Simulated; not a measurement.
# Zn2CuAs2O8Pt, a composed functional: a self-consistent calculation at fixed positions

Program: an electronic-structure code (development build), plane waves with its own PAW datasets. The cell is a crystal's, with a point defect. It was generated, and needn't be a real material.

## Input

Lengths are in Å, energies in eV and positions fractional. Keys for the starting density, mixing and convergence are left out.

```yaml
crystal:
  lattice:
    - [5.346493, -0.008158, 0.029232]
    - [0.483795, 7.10129, 0.012817]
    - [-2.101364, -1.84848, 4.761649]
  atoms:
    - { symbol: Zn, position: [0.225126, 0.164613, 0.72224] }
    - { symbol: Zn, position: [0.751254, 0.810941, 0.241982] }
    - { symbol: Cu, position: [0.53602, 0.485582, 0.505979] }
    - { symbol: As, position: [0.851481, 0.258631, 0.128116] }
    - { symbol: As, position: [0.110047, 0.72657, 0.859289] }
    - { symbol: O, position: [0.19204, 0.322881, 0.127923] }
    - { symbol: O, position: [0.836775, 0.649917, 0.869699] }
    - { symbol: O, position: [0.919716, 0.128859, 0.335387] }
    - { symbol: O, position: [0.071769, 0.868203, 0.645725] }
    - { symbol: O, position: [0.660833, 0.170311, 0.811254] }
    - { symbol: O, position: [0.363159, 0.835128, 0.209542] }
    - { symbol: O, position: [0.720863, 0.52618, 0.326643] }
    - { symbol: O, position: [0.258343, 0.472029, 0.700605] }
    - { symbol: Pt, position: [0.360961, 0.098049, 0.132943] }
kpoints:
  mp_grid: { grid: [4, 3, 4], shift: [0.0, 0.0, 0.0] }
magnetization:
  spin_polarized: false
scf:
  occupations: { method: fermi_dirac }
  lower_state_search: "off"
hamiltonian:
  pseudopotentials: { kind: paw }
  xc: { exchange: rpw86, correlation: pbe }
basis:
  ecutwfc: 420
```

## Result

- Free energy: -40301.8544 eV per cell, -2878.7039 eV per atom (its zero depends on the PAW datasets)
- Energy extrapolated to zero smearing: -40301.7761 eV per cell
- Valence electrons: 139
- k-points at the start of the run: 26
- Spin: not polarised

Electrons near each atom are the smooth valence density's integral over a sphere (radii in Å: Zn 1.40, Cu 1.40, As 1.40, O 0.95, Pt 1.40). The spheres may overlap, only waves up to 11 Å⁻¹ are summed, and the values aren't ionic charges.

| Atom | Electrons |
|---|---|
| Zn 1 | 11.40 |
| Zn 2 | 11.16 |
| Cu 3 | 19.01 |
| As 4 | 16.26 |
| As 5 | 15.90 |
| O 6 | 5.83 |
| O 7 | 5.84 |
| O 8 | 5.82 |
| O 9 | 5.71 |
| O 10 | 5.86 |
| O 11 | 5.71 |
| O 12 | 5.65 |
| O 13 | 5.56 |
| Pt 14 | 17.60 |

Long-wave Fourier components of the smooth valence density, as its integral over the cell times exp(-iG·r), in electrons:

| h k l | d, Å | Re | Im |
|---|---|---|---|
| 0 1 0 | 6.625 | -1.42 | -10.9 |
| 1 0 0 | 4.941 | -0.79 | -5.05 |
| 0 0 1 | 4.776 | 8.51 | -9.65 |
| 0 1 -1 | 4.775 | 29.2 | 5.93 |
| 1 0 -1 | 4.350 | -5.92 | -18.4 |
| 1 1 -1 | 4.165 | 1.30 | -6.42 |
| 1 -1 0 | 4.119 | 14.8 | -20.1 |
| 1 1 0 | 3.819 | 4.78 | -5.31 |
| 0 1 1 | 3.344 | 10.5 | -12.2 |
| 0 2 -1 | 3.344 | -44.1 | -11.6 |
| 0 2 0 | 3.312 | -12.7 | -12.6 |
| 1 -1 -1 | 3.269 | -41.7 | -2.44 |
| 1 2 -1 | 3.043 | 10.5 | -6.20 |
| 1 -1 1 | 2.988 | -14.4 | -1.88 |

This state isn't known to be the ground state.
